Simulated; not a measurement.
# H2Cr, r2SCAN +U: a self-consistent calculation at fixed positions

Program: an electronic-structure code (development build), plane waves with its own PAW datasets. The cell is a crystal's, with a point defect. It was generated, and needn't be a real material.

## Input

Lengths are in Å, energies in eV and positions fractional. Keys for the starting density, mixing and convergence are left out.

```yaml
crystal:
  lattice:
    - [0.02014, 1.953574, 1.957922]
    - [1.970787, 0.010326, 1.967736]
    - [1.975159, 1.96776, 0.005954]
  atoms:
    - { symbol: H, position: [0.24434, 0.238421, 0.27035] }
    - { symbol: Cr, position: [0.748832, 0.729438, 0.728666] }
    - { symbol: H, position: [0.995051, 0.989016, 0.977121] }
kpoints:
  mp_grid: { grid: [8, 8, 8], shift: [0.5, 0.5, 0.5] }
magnetization:
  spin_polarized: true
scf:
  occupations: { method: cold, width: 0.0861 }
hamiltonian:
  pseudopotentials: { kind: paw }
  xc: r2scan
  hubbard:
    projectors: all-electron-ortho-atomic
    sites: [{ species: Cr, l: d, u_eff: 3.83 }]
basis:
  ecutwfc: 500
```

## Result

- Free energy: -3410.4121 eV per cell, -1136.8040 eV per atom (its zero depends on the PAW datasets)
- Energy extrapolated to zero smearing: -3410.4118 eV per cell
- Valence electrons: 16
- k-points at the start of the run: 256
- Spin: collinear
- Total spin moment of the cell: about 3.6 μB

Electrons near each atom are the smooth valence density's integral over a sphere (radii in Å: H 0.66, Cr 1.40). The spheres may overlap, only waves up to 11 Å⁻¹ are summed, and the values aren't ionic charges. The spin moments are the program's own, from other spheres that don't overlap.

| Atom | Electrons | Spin moment, μB |
|---|---|---|
| H 1 | 0.73 | -0.09 |
| Cr 2 | 14.29 | 2.58 |
| H 3 | 0.86 | -0.06 |

Eigenvalues of the Hubbard occupation matrices (spin up; spin down):

- Cr 2 3d: 0.90 0.90 0.91 0.92 0.93; 0.10 0.11 0.16 0.17 0.17

Long-wave Fourier components of the smooth valence density, as the integral over the cell of the density times exp(-iG·r), in electrons:

| h k l | d, Å | Re | Im |
|---|---|---|---|
| 1 1 1 | 2.276 | 2.64 | -6.76 |
| 0 0 1 | 2.267 | -0.53 | 7.14 |
| 0 1 0 | 2.261 | -0.38 | 7.09 |
| 1 0 0 | 2.245 | 0.53 | 7.09 |
| 0 1 1 | 1.963 | -6.34 | -1.59 |
| 1 1 0 | 1.960 | -6.49 | -0.90 |
| 1 0 1 | 1.955 | -6.47 | -0.80 |
| 1 1 2 | 1.394 | 4.12 | 1.63 |
| 1 2 1 | 1.392 | 4.13 | 1.63 |
| 0 1 -1 | 1.386 | 4.41 | 0.01 |
| 2 1 1 | 1.383 | 4.23 | 1.14 |
| 1 0 -1 | 1.381 | 4.35 | -0.49 |
| 1 -1 0 | 1.377 | 4.33 | -0.49 |
| 1 2 2 | 1.190 | -1.28 | 2.33 |

This state isn't known to be the ground state.
